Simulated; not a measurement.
# Li2ZrSeF6, PBEsol: a self-consistent calculation at fixed positions

Program: an electronic-structure code (development build), plane waves with its own PAW datasets. The cell is a known structure type with other elements put in, at an estimated volume. It was generated, and needn't be a real material.

## Input

Lengths are in Å, energies in eV and positions fractional. Keys for the starting density, mixing and convergence are left out.

```yaml
crystal:
  lattice:
    - [2.675835, 4.63468, 0.0]
    - [-2.675835, 4.63468, 0.0]
    - [-2.675835, 1.54489, 4.776209]
  atoms:
    - { symbol: Li, position: [0.286, 0.428, 0.858] }
    - { symbol: Li, position: [0.765, 0.47, 0.295] }
    - { symbol: Zr, position: [0.0002, 0.9996, 0.0006] }
    - { symbol: Se, position: [0.4942, 0.0116, 0.4826] }
    - { symbol: F, position: [0.127, 0.162, 0.213] }
    - { symbol: F, position: [0.711, 0.914, 0.213] }
    - { symbol: F, position: [0.375, 0.498, 0.213] }
    - { symbol: F, position: [0.223, 0.16, 0.731] }
    - { symbol: F, position: [0.617, 0.492, 0.731] }
    - { symbol: F, position: [0.891, 0.886, 0.731] }
kpoints:
  mp_grid: { grid: [4, 5, 4], shift: [0.0, 0.5, 0.5] }
magnetization:
  spin_polarized: false
scf:
  occupations: { method: fermi_dirac }
  lower_state_search: "off"
hamiltonian:
  pseudopotentials: { kind: paw }
  xc: pbesol
basis:
  ecutwfc: 420
```

## Result

- Free energy: -14763.4611 eV per cell, -1476.3461 eV per atom (its zero depends on the PAW datasets)
- Energy extrapolated to zero smearing: -14763.3472 eV per cell
- Valence electrons: 76
- k-points at the start of the run: 40
- Spin: not polarised

Electrons near each atom are the smooth valence density's integral over a sphere (radii in Å: Li 1.40, Zr 1.40, Se 1.40, F 0.96). The spheres may overlap, only waves up to 11 Å⁻¹ are summed, and the values aren't ionic charges.

| Atom | Electrons |
|---|---|
| Li 1 | 3.02 |
| Li 2 | 2.82 |
| Zr 3 | 10.52 |
| Se 4 | 15.36 |
| F 5 | 6.76 |
| F 6 | 6.76 |
| F 7 | 6.76 |
| F 8 | 6.73 |
| F 9 | 6.73 |
| F 10 | 6.73 |

Long-wave Fourier components of the smooth valence density, as its integral over the cell times exp(-iG·r), in electrons:

| h k l | d, Å | Re | Im |
|---|---|---|---|
| 0 0 1 | 4.776 | -1.83 | -1.33 |
| 0 1 1 | 4.410 | -5.49 | -1.27 |
| 1 0 0 | 4.410 | -5.49 | -1.27 |
| 1 1 0 | 4.410 | -5.49 | 1.27 |
| 1 0 -1 | 3.891 | 20.1 | -5.73 |
| 0 1 0 | 3.891 | 20.1 | -5.73 |
| 1 1 1 | 3.891 | 20.1 | 5.73 |
| 0 1 2 | 2.834 | 14.3 | 1.02 |
| 1 0 1 | 2.834 | 14.3 | 1.02 |
| 1 1 -1 | 2.834 | 14.3 | -1.02 |
| 1 2 1 | 2.676 | 4.28 | -0.56 |
| 1 -1 -1 | 2.676 | 4.28 | -0.56 |
| 2 1 0 | 2.676 | 4.28 | 0.56 |
| 0 1 -1 | 2.437 | -4.68 | 1.11 |

This state isn't known to be the ground state.
